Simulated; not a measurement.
# Mn2P2Li2, r2SCAN: a self-consistent calculation at fixed positions

Program: an electronic-structure code (development build), plane waves with its own PAW datasets. The cell matches entry 1534138 of the Crystallography Open Database, at 1.010 times its volume per atom.

## Input

Lengths are in Å, energies in eV and positions fractional. Keys for the starting density, mixing and convergence are left out.

```yaml
crystal:
  lattice:
    - [4.14692, 0.0, 0.0]
    - [0.0, 4.14692, 0.0]
    - [0.0, 0.0, 5.977063]
  atoms:
    - { symbol: Mn, position: [0.0, 0.0, 0.0] }
    - { symbol: Mn, position: [0.5, 0.5, 0.0] }
    - { symbol: P, position: [0.0, 0.5, 0.7638] }
    - { symbol: P, position: [0.5, 0.0, 0.2362] }
    - { symbol: Li, position: [0.0, 0.0, 0.5] }
    - { symbol: Li, position: [0.5, 0.5, 0.5] }
kpoints:
  mp_grid: { grid: [4, 4, 3], shift: [0.5, 0.5, 0.5] }
magnetization:
  spin_polarized: false
scf:
  occupations: { method: fermi_dirac }
  lower_state_search: "off"
hamiltonian:
  pseudopotentials: { kind: paw }
  xc: r2scan
basis:
  ecutwfc: 500
```

## Result

- Free energy: -9736.6977 eV per cell, -1622.7830 eV per atom (its zero depends on the PAW datasets)
- Energy extrapolated to zero smearing: -9736.5858 eV per cell
- Valence electrons: 46
- k-points at the start of the run: 6
- Spin: not polarised

Electrons near each atom are the smooth valence density's integral over a sphere (radii in Å: Mn 1.40, P 1.39, Li 1.40). The spheres may overlap, only waves up to 11 Å⁻¹ are summed, and the values aren't ionic charges.

| Atom | Electrons |
|---|---|
| Mn 1 | 14.31 |
| Mn 2 | 14.31 |
| P 3 | 4.58 |
| P 4 | 4.58 |
| Li 5 | 2.72 |
| Li 6 | 2.72 |

Long-wave Fourier components of the smooth valence density, as its integral over the cell times exp(-iG·r), in electrons:

| h k l | d, Å | Re | Im |
|---|---|---|---|
| 0 0 1 | 5.977 | 22.7 | 0.00 |
| 0 1 1 | 3.407 | 0.00 | -4.53 |
| 0 1 -1 | 3.407 | 0.00 | 4.53 |
| 1 0 1 | 3.407 | 0.00 | 4.53 |
| 1 0 -1 | 3.407 | 0.00 | -4.53 |
| 0 0 2 | 2.989 | 20.8 | 0.00 |
| 1 1 0 | 2.932 | 20.7 | 0.00 |
| 1 -1 0 | 2.932 | 20.7 | 0.00 |
| 1 1 1 | 2.633 | 15.4 | 0.00 |
| 1 1 -1 | 2.633 | 15.4 | 0.00 |
| 1 -1 1 | 2.633 | 15.4 | 0.00 |
| 1 -1 -1 | 2.633 | 15.4 | 0.00 |
| 0 1 2 | 2.425 | 0.00 | -0.31 |
| 0 1 -2 | 2.425 | 0.00 | 0.31 |

This state isn't known to be the ground state.
